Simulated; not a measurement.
# Pt2S2Se, r2SCAN: a self-consistent calculation at fixed positions

Program: an electronic-structure code (development build), plane waves with its own PAW datasets. The cell is a crystal's, with a point defect. It was generated, and needn't be a real material.

## Input

Lengths are in Å, energies in eV and positions fractional. Keys for the starting density, mixing and convergence are left out.

```yaml
crystal:
  lattice:
    - [3.914329, 0.132419, -0.021376]
    - [0.132419, 3.839933, -0.014375]
    - [-0.037577, -0.02527, 6.789492]
  atoms:
    - { symbol: Pt, position: [0.035886, 0.517024, 0.031652] }
    - { symbol: Pt, position: [0.525852, 0.968183, 0.49056] }
    - { symbol: S, position: [0.999377, 0.977008, 0.245743] }
    - { symbol: S, position: [0.006753, 0.959219, 0.751405] }
    - { symbol: Se, position: [0.028178, 0.493671, 0.522745] }
kpoints:
  mp_grid: { grid: [5, 5, 3], shift: [0.5, 0.5, 0.0] }
magnetization:
  spin_polarized: false
scf:
  occupations: { method: cold, width: 0.1729 }
  lower_state_search: "off"
hamiltonian:
  pseudopotentials: { kind: paw }
  xc: r2scan
basis:
  ecutwfc: 500
```

## Result

- Free energy: -32360.9151 eV per cell, -6472.1830 eV per atom (its zero depends on the PAW datasets)
- Energy extrapolated to zero smearing: -32360.9065 eV per cell
- Valence electrons: 64
- k-points at the start of the run: 38
- Spin: not polarised

Electrons near each atom are the smooth valence density's integral over a sphere (radii in Å: Pt 1.40, S 1.32, Se 1.40). The spheres may overlap, only waves up to 11 Å⁻¹ are summed, and the values aren't ionic charges.

| Atom | Electrons |
|---|---|
| Pt 1 | 16.87 |
| Pt 2 | 16.93 |
| S 3 | 5.42 |
| S 4 | 5.31 |
| Se 5 | 15.10 |

Long-wave Fourier components of the smooth valence density, as its integral over the cell times exp(-iG·r), in electrons:

| h k l | d, Å | Re | Im |
|---|---|---|---|
| 0 0 1 | 6.789 | -14.5 | -2.09 |
| 1 0 0 | 3.907 | 19.1 | -3.11 |
| 0 1 0 | 3.833 | -5.73 | 4.92 |
| 1 0 -1 | 3.402 | 12.1 | -2.55 |
| 0 0 2 | 3.394 | 28.1 | -6.66 |
| 1 0 1 | 3.371 | 12.0 | -2.50 |
| 0 1 -1 | 3.348 | -11.9 | -0.57 |
| 0 1 1 | 3.328 | -11.5 | -0.57 |
| 1 1 0 | 2.835 | -25.8 | 5.22 |
| 1 -1 0 | 2.647 | -24.3 | 5.75 |
| 1 1 -1 | 2.628 | 10.1 | 1.15 |
| 1 1 1 | 2.604 | 10.6 | 2.96 |
| 1 0 -2 | 2.576 | 6.13 | 5.45 |
| 0 1 -2 | 2.550 | -12.4 | -5.61 |

This state isn't known to be the ground state.
